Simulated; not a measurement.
# RbF3V, PBE0: a self-consistent calculation at fixed positions

Program: an electronic-structure code (development build), plane waves with its own PAW datasets. The cell matches entry 4344528 of the Crystallography Open Database, at 1.000 times its volume per atom.

## Input

Lengths are in Å, energies in eV and positions fractional. Keys for the starting density, mixing and convergence are left out.

```yaml
crystal:
  lattice:
    - [4.18245358, 0.0, 0.0]
    - [0.0, 4.18245358, 0.0]
    - [0.0, 0.0, 4.18245358]
  atoms:
    - { symbol: Rb, position: [0.0, 0.0, 0.0] }
    - { symbol: F, position: [0.5, 0.5, 0.0] }
    - { symbol: F, position: [0.0, 0.5, 0.5] }
    - { symbol: F, position: [0.5, 0.0, 0.5] }
    - { symbol: V, position: [0.5, 0.5, 0.5], spin: 2.0 }
kpoints:
  mp_grid: { grid: [4, 4, 4], shift: [0, 0, 0] }
magnetization:
  spin_polarized: true
scf:
  occupations: { method: fermi_dirac }
hamiltonian:
  pseudopotentials: { kind: paw }
  xc: pbe0
basis:
  ecutwfc: 420
```

## Result

- Free energy: -8612.4947 eV per cell, -1722.4989 eV per atom (its zero depends on the PAW datasets)
- Energy extrapolated to zero smearing: -8612.4947 eV per cell
- Valence electrons: 43
- k-points at the start of the run: 10
- Spin: collinear
- Total spin moment of the cell: about 3.0 μB

Electrons near each atom are the smooth valence density's integral over a sphere (radii in Å: Rb 1.40, F 0.96, V 1.40). The spheres may overlap, only waves up to 11 Å⁻¹ are summed, and the values aren't ionic charges. The spin moments are the program's own, from other spheres that don't overlap.

| Atom | Electrons | Spin moment, μB |
|---|---|---|
| Rb 1 | 7.48 | 0.00 |
| F 2 | 6.77 | 0.03 |
| F 3 | 6.77 | 0.03 |
| F 4 | 6.77 | 0.03 |
| V 5 | 12.21 | 2.29 |

Long-wave Fourier components of the smooth valence density, as its integral over the cell times exp(-iG·r), in electrons:

| h k l | d, Å | Re | Im |
|---|---|---|---|
| 0 0 1 | 4.183 | -10.5 | 0.00 |
| 0 1 0 | 4.183 | -10.5 | 0.00 |
| 1 0 0 | 4.183 | -10.5 | 0.00 |
| 0 1 1 | 2.957 | 6.89 | 0.00 |
| 0 1 -1 | 2.957 | 6.89 | 0.00 |
| 1 0 1 | 2.957 | 6.89 | 0.00 |
| 1 0 -1 | 2.957 | 6.89 | 0.00 |
| 1 1 0 | 2.957 | 6.89 | 0.00 |
| 1 -1 0 | 2.957 | 6.89 | 0.00 |
| 1 1 1 | 2.415 | 10.2 | 0.00 |
| 1 1 -1 | 2.415 | 10.2 | 0.00 |
| 1 -1 1 | 2.415 | 10.2 | 0.00 |
| 1 -1 -1 | 2.415 | 10.2 | 0.00 |
| 0 0 2 | 2.091 | 20.9 | 0.00 |

This state isn't known to be the ground state. A hybrid can settle in a wrong state on a partly filled d or f shell, so these values are doubtful.
